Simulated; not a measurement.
# Ho3Zn3Pr3, r2SCAN: a self-consistent calculation at fixed positions

Program: an electronic-structure code (development build), plane waves with its own PAW datasets. The cell is a known structure type with other elements put in, at an estimated volume. It was generated, and needn't be a real material.

## Input

Lengths are in Å, energies in eV and positions fractional. Keys for the starting density, mixing and convergence are left out.

```yaml
crystal:
  lattice:
    - [7.795, 0.0, 0.0]
    - [-3.8975, 6.750671, 0.0]
    - [0.0, 0.0, 4.098937]
  atoms:
    - { symbol: Ho, position: [0.3333, 0.6667, 0.0] }
    - { symbol: Ho, position: [0.6667, 0.3333, 0.0] }
    - { symbol: Zn, position: [0.25, 0.0, 0.0] }
    - { symbol: Zn, position: [0.75, 0.75, 0.0] }
    - { symbol: Zn, position: [0.0, 0.25, 0.0] }
    - { symbol: Ho, position: [0.0, 0.0, 0.5] }
    - { symbol: Pr, position: [0.59, 0.0, 0.5] }
    - { symbol: Pr, position: [0.41, 0.41, 0.5] }
    - { symbol: Pr, position: [0.0, 0.59, 0.5] }
kpoints:
  mp_grid: { grid: [3, 3, 5], shift: [0.0, 0.0, 0.0] }
magnetization:
  spin_polarized: false
scf:
  occupations: { method: fermi_dirac }
hamiltonian:
  pseudopotentials: { kind: paw }
  xc: r2scan
basis:
  ecutwfc: 500
```

## Result

- Free energy: -64802.8583 eV per cell, -7200.3176 eV per atom (its zero depends on the PAW datasets)
- Energy extrapolated to zero smearing: -64801.9297 eV per cell
- Valence electrons: 138
- k-points at the start of the run: 23 (the crystal's symmetry wasn't imposed)
- Spin: not polarised

Electrons near each atom are the smooth valence density's integral over a sphere (radii in Å: Ho 1.40, Zn 1.40, Pr 1.40). The spheres may overlap, only waves up to 11 Å⁻¹ are summed, and the values aren't ionic charges.

| Atom | Electrons |
|---|---|
| Ho 1 | 19.14 |
| Ho 2 | 19.14 |
| Zn 3 | 11.29 |
| Zn 4 | 11.29 |
| Zn 5 | 11.29 |
| Ho 6 | 19.04 |
| Pr 7 | 10.52 |
| Pr 8 | 10.52 |
| Pr 9 | 10.52 |

Long-wave Fourier components of the smooth valence density, as its integral over the cell times exp(-iG·r), in electrons:

| h k l | d, Å | Re | Im |
|---|---|---|---|
| 0 1 0 | 6.751 | 3.65 | 0.00 |
| 1 0 0 | 6.751 | 3.65 | 0.00 |
| 1 -1 0 | 6.751 | 3.64 | 0.00 |
| 0 0 1 | 4.099 | 21.7 | 0.00 |
| 1 1 0 | 3.897 | 28.1 | -4.33 |
| 1 -2 0 | 3.897 | 28.1 | -4.32 |
| 2 -1 0 | 3.897 | 28.1 | 4.32 |
| 0 1 1 | 3.504 | -15.9 | -0.02 |
| 0 1 -1 | 3.504 | -15.9 | 0.02 |
| 1 0 1 | 3.504 | -15.9 | 0.02 |
| 1 0 -1 | 3.504 | -15.9 | -0.02 |
| 1 -1 1 | 3.504 | -15.9 | 0.00 |
| 1 -1 -1 | 3.504 | -15.9 | 0.00 |
| 0 2 0 | 3.375 | 2.92 | 0.00 |

This state isn't known to be the ground state.
